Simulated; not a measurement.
# Ta2Cr2O8, r2SCAN: a self-consistent calculation at fixed positions

Program: an electronic-structure code (development build), plane waves with its own PAW datasets. The cell is a known structure type with other elements put in, at an estimated volume. It was generated, and needn't be a real material.

## Input

Lengths are in Å, energies in eV and positions fractional. Keys for the starting density, mixing and convergence are left out.

```yaml
crystal:
  lattice:
    - [2.87475851, 4.35091457, 0.0]
    - [2.87475851, -4.35091457, 0.0]
    - [0.0, 0.0, -6.71027107]
  atoms:
    - { symbol: Ta, position: [0.0, 0.0, 0.0] }
    - { symbol: Ta, position: [0.0, 0.0, 0.5] }
    - { symbol: Cr, position: [0.36038, 0.63962, 0.75] }
    - { symbol: Cr, position: [0.63962, 0.36038, 0.25] }
    - { symbol: O, position: [0.2474, 0.7526, 0.9586] }
    - { symbol: O, position: [0.7526, 0.2474, 0.4586] }
    - { symbol: O, position: [0.7526, 0.2474, 0.0414] }
    - { symbol: O, position: [0.2474, 0.7526, 0.5414] }
    - { symbol: O, position: [0.7188, 0.7738, 0.75] }
    - { symbol: O, position: [0.2812, 0.2262, 0.25] }
    - { symbol: O, position: [0.7738, 0.7188, 0.25] }
    - { symbol: O, position: [0.2262, 0.2812, 0.75] }
kpoints:
  mp_grid: { grid: [4, 4, 3], shift: [0.0, 0.0, 0.5] }
magnetization:
  spin_polarized: false
scf:
  occupations: { method: fermi_dirac }
  lower_state_search: "off"
hamiltonian:
  pseudopotentials: { kind: paw }
  xc: r2scan
basis:
  ecutwfc: 500
```

## Result

- Free energy: -31204.9983 eV per cell, -2600.4165 eV per atom (its zero depends on the PAW datasets)
- Energy extrapolated to zero smearing: -31204.8319 eV per cell
- Valence electrons: 102
- k-points at the start of the run: 14
- Spin: not polarised

Electrons near each atom are the smooth valence density's integral over a sphere (radii in Å: Ta 1.40, Cr 1.40, O 0.95). The spheres may overlap, only waves up to 11 Å⁻¹ are summed, and the values aren't ionic charges.

| Atom | Electrons |
|---|---|
| Ta 1 | 10.86 |
| Ta 2 | 10.86 |
| Cr 3 | 15.85 |
| Cr 4 | 15.85 |
| O 5 | 5.70 |
| O 6 | 5.70 |
| O 7 | 5.70 |
| O 8 | 5.70 |
| O 9 | 5.77 |
| O 10 | 5.77 |
| O 11 | 5.77 |
| O 12 | 5.77 |

Long-wave Fourier components of the smooth valence density, as its integral over the cell times exp(-iG·r), in electrons:

| h k l | d, Å | Re | Im |
|---|---|---|---|
| 0 1 0 | 4.797 | 3.90 | 0.00 |
| 1 0 0 | 4.797 | 3.90 | 0.00 |
| 1 -1 0 | 4.351 | 12.1 | 0.00 |
| 0 1 1 | 3.902 | -21.6 | 0.00 |
| 0 1 -1 | 3.902 | 21.6 | 0.00 |
| 1 0 1 | 3.902 | 21.6 | 0.00 |
| 1 0 -1 | 3.902 | -21.6 | 0.00 |
| 1 -1 1 | 3.651 | -26.6 | 0.00 |
| 1 -1 -1 | 3.651 | 26.6 | 0.00 |
| 0 0 2 | 3.355 | -7.89 | 0.00 |
| 1 1 0 | 2.875 | 30.0 | 0.00 |
| 0 1 2 | 2.749 | 23.4 | 0.00 |
| 0 1 -2 | 2.749 | 23.4 | 0.00 |
| 1 0 2 | 2.749 | 23.4 | 0.00 |

This state isn't known to be the ground state.
